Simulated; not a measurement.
# CoO2H, PBE: a self-consistent calculation at fixed positions

Program: an electronic-structure code (development build), plane waves with its own PAW datasets. The cell is strained, with displaced atoms. It was generated, and needn't be a real material.

## Input

Lengths are in Å, energies in eV and positions fractional. Keys for the starting density, mixing and convergence are left out.

```yaml
crystal:
  lattice:
    - [2.850936, 0.005775, 0.041595]
    - [-1.420467, 2.444199, -0.059167]
    - [-1.358925, 0.743706, 4.464526]
  atoms:
    - { symbol: Co, position: [0.005671, 0.979993, 0.011694] }
    - { symbol: O, position: [0.408636, 0.597395, 0.220974] }
    - { symbol: O, position: [0.591575, 0.384381, 0.799131] }
    - { symbol: H, position: [0.481718, 0.507193, 0.505971] }
kpoints:
  mp_grid: { grid: [7, 7, 4], shift: [0.0, 0.0, 0.0] }
magnetization:
  spin_polarized: false
scf:
  occupations: { method: methfessel_paxton, width: 0.0458 }
  lower_state_search: "off"
hamiltonian:
  pseudopotentials: { kind: paw }
  xc: pbe
basis:
  ecutwfc: 420
```

## Result

- Free energy: -6275.8809 eV per cell, -1568.9702 eV per atom (its zero depends on the PAW datasets)
- Energy extrapolated to zero smearing: -6275.8809 eV per cell
- Valence electrons: 30
- k-points at the start of the run: 99
- Spin: not polarised

Electrons near each atom are the smooth valence density's integral over a sphere (radii in Å: Co 1.39, O 0.95, H 0.66). The spheres may overlap, only waves up to 11 Å⁻¹ are summed, and the values aren't ionic charges.

| Atom | Electrons |
|---|---|
| Co 1 | 18.10 |
| O 2 | 5.77 |
| O 3 | 5.75 |
| H 4 | 0.66 |

Long-wave Fourier components of the smooth valence density, as the integral over the cell of the density times exp(-iG·r), in electrons:

| h k l | d, Å | Re | Im |
|---|---|---|---|
| 0 0 1 | 4.495 | 16.3 | -1.20 |
| 1 0 0 | 2.432 | 4.36 | -0.44 |
| 0 1 0 | 2.420 | 4.70 | 1.07 |
| 1 -1 -1 | 2.401 | 4.31 | -1.07 |
| 1 -1 0 | 2.340 | 13.4 | -1.81 |
| 1 0 -1 | 2.310 | 13.4 | 0.60 |
| 0 1 1 | 2.277 | 13.9 | 0.51 |
| 0 0 2 | 2.248 | 4.62 | -0.79 |
| 0 1 -1 | 2.010 | 4.98 | 1.33 |
| 1 0 1 | 2.000 | 5.45 | -0.74 |
| 1 -1 -2 | 1.948 | 5.44 | -0.37 |
| 1 -1 1 | 1.855 | 13.7 | -2.76 |
| 1 0 -2 | 1.812 | 13.5 | 1.57 |
| 0 1 2 | 1.784 | 13.3 | -0.49 |

This state isn't known to be the ground state. Spin polarisation was switched off, and a magnetic state may lie much lower.
